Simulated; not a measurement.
# Ge4Pd4, LDA: a self-consistent calculation at fixed positions

Program: an electronic-structure code (development build), plane waves with its own PAW datasets. The cell is a crystal's, with a point defect. It was generated, and needn't be a real material.

## Input

Lengths are in Å, energies in eV and positions fractional. Keys for the starting density, mixing and convergence are left out.

```yaml
crystal:
  lattice:
    - [5.821599, -0.002283, 0.003201]
    - [-0.001374, 3.481525, -0.004459]
    - [0.003465, -0.008017, 6.290129]
  atoms:
    - { symbol: Ge, position: [0.180887, 0.291131, 0.574898] }
    - { symbol: Ge, position: [0.283873, 0.795995, 0.120654] }
    - { symbol: Pd, position: [0.681122, 0.21901, 0.891427] }
    - { symbol: Ge, position: [0.803207, 0.785952, 0.450879] }
    - { symbol: Pd, position: [0.037348, 0.22774, 0.174855] }
    - { symbol: Pd, position: [0.445687, 0.828747, 0.692024] }
    - { symbol: Pd, position: [0.518308, 0.215843, 0.296664] }
    - { symbol: Ge, position: [0.014457, 0.731318, 0.806926] }
kpoints:
  mp_grid: { grid: [3, 5, 3], shift: [0.0, 0.5, 0.5] }
magnetization:
  spin_polarized: false
scf:
  occupations: { method: fermi_dirac, width: 0.0637 }
  lower_state_search: "off"
hamiltonian:
  pseudopotentials: { kind: paw }
  xc: lda
basis:
  ecutwfc: 420
```

## Result

- Free energy: -44240.6311 eV per cell, -5530.0789 eV per atom (its zero depends on the PAW datasets)
- Energy extrapolated to zero smearing: -44240.6074 eV per cell
- Valence electrons: 128
- k-points at the start of the run: 23
- Spin: not polarised

Electrons near each atom are the smooth valence density's integral over a sphere (radii in Å: Ge 1.40, Pd 1.40). The spheres may overlap, only waves up to 11 Å⁻¹ are summed, and the values aren't ionic charges.

| Atom | Electrons |
|---|---|
| Ge 1 | 13.27 |
| Ge 2 | 13.61 |
| Pd 3 | 17.45 |
| Ge 4 | 12.97 |
| Pd 5 | 17.70 |
| Pd 6 | 17.69 |
| Pd 7 | 17.52 |
| Ge 8 | 13.24 |

Long-wave Fourier components of the smooth valence density, as its integral over the cell times exp(-iG·r), in electrons:

| h k l | d, Å | Re | Im |
|---|---|---|---|
| 0 0 1 | 6.290 | -0.20 | 0.50 |
| 1 0 0 | 5.822 | -2.95 | -5.53 |
| 1 0 1 | 4.275 | 1.14 | -1.49 |
| 1 0 -1 | 4.270 | 8.86 | 2.32 |
| 0 1 0 | 3.482 | 14.7 | -6.33 |
| 0 0 2 | 3.145 | -16.7 | -5.04 |
| 0 1 -1 | 3.049 | 20.8 | -3.11 |
| 0 1 1 | 3.043 | -17.7 | -7.17 |
| 1 -1 0 | 2.989 | -14.0 | -0.20 |
| 1 1 0 | 2.987 | -4.16 | 3.77 |
| 2 0 0 | 2.911 | 9.73 | -8.42 |
| 1 0 2 | 2.768 | -27.9 | 1.94 |
| 1 0 -2 | 2.766 | 42.2 | 13.1 |
| 1 -1 1 | 2.703 | -25.3 | -14.2 |

This state isn't known to be the ground state.
